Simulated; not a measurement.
# BBr4O4K2, PBE: a self-consistent calculation at fixed positions

Program: an electronic-structure code (development build), plane waves with its own PAW datasets. The cell is a known structure type with other elements put in, then strained and with its atoms displaced. It was generated, and needn't be a real material.

## Input

Lengths are in Å, energies in eV and positions fractional. Keys for the starting density, mixing and convergence are left out.

```yaml
crystal:
  lattice:
    - [6.723621, 0.065478, 0.02916]
    - [-3.07732, 5.833129, 0.041322]
    - [-1.224141, -1.147907, 7.193074]
  atoms:
    - { symbol: B, position: [0.998596, 0.002214, 0.975676] }
    - { symbol: Br, position: [0.18433, 0.404809, 0.837301] }
    - { symbol: Br, position: [0.799515, 0.58927, 0.155792] }
    - { symbol: Br, position: [0.216225, 0.244154, 0.355231] }
    - { symbol: Br, position: [0.749795, 0.750989, 0.631992] }
    - { symbol: O, position: [0.239225, 0.989453, 0.977214] }
    - { symbol: O, position: [0.751779, 0.018373, 0.015437] }
    - { symbol: O, position: [0.744799, 0.185375, 0.440676] }
    - { symbol: O, position: [0.273608, 0.778485, 0.580683] }
    - { symbol: K, position: [0.434392, 0.77726, 0.262333] }
    - { symbol: K, position: [0.565948, 0.206163, 0.748399] }
kpoints:
  mp_grid: { grid: [3, 3, 3], shift: [0.0, 0.5, 0.0] }
magnetization:
  spin_polarized: false
scf:
  occupations: { method: fermi_dirac }
  lower_state_search: "off"
hamiltonian:
  pseudopotentials: { kind: paw }
  xc: pbe
basis:
  ecutwfc: 420
```

## Result

- Free energy: -16621.4968 eV per cell, -1511.0452 eV per atom (its zero depends on the PAW datasets)
- Energy extrapolated to zero smearing: -16621.0894 eV per cell
- Valence electrons: 73
- k-points at the start of the run: 14
- Spin: not polarised

Electrons near each atom are the smooth valence density's integral over a sphere (radii in Å: B 1.15, Br 1.40, O 0.95, K 1.40). The spheres may overlap, only waves up to 11 Å⁻¹ are summed, and the values aren't ionic charges.

| Atom | Electrons |
|---|---|
| B 1 | 2.32 |
| Br 2 | 5.79 |
| Br 3 | 5.80 |
| Br 4 | 5.76 |
| Br 5 | 5.79 |
| O 6 | 5.38 |
| O 7 | 5.32 |
| O 8 | 5.16 |
| O 9 | 5.16 |
| K 10 | 7.84 |
| K 11 | 7.83 |

Long-wave Fourier components of the smooth valence density, as its integral over the cell times exp(-iG·r), in electrons:

| h k l | d, Å | Re | Im |
|---|---|---|---|
| 0 0 1 | 7.209 | 1.48 | 1.16 |
| 1 0 0 | 5.842 | -6.83 | 0.43 |
| 0 1 0 | 5.800 | 10.8 | 0.07 |
| 1 -1 0 | 5.674 | -4.77 | 3.38 |
| 1 0 -1 | 5.097 | 4.42 | 0.19 |
| 0 1 -1 | 4.882 | -0.93 | -1.90 |
| 1 -1 -1 | 4.599 | 0.21 | -1.24 |
| 1 -1 1 | 4.330 | 11.5 | -4.02 |
| 0 1 1 | 4.226 | 10.5 | -0.22 |
| 1 0 1 | 4.131 | 5.14 | -0.58 |
| 0 0 2 | 3.604 | 0.91 | 0.59 |
| 1 0 -2 | 3.406 | 2.08 | 0.56 |
| 1 1 0 | 3.390 | 1.09 | -0.64 |
| 1 1 -1 | 3.349 | 8.12 | -0.04 |

This state isn't known to be the ground state.
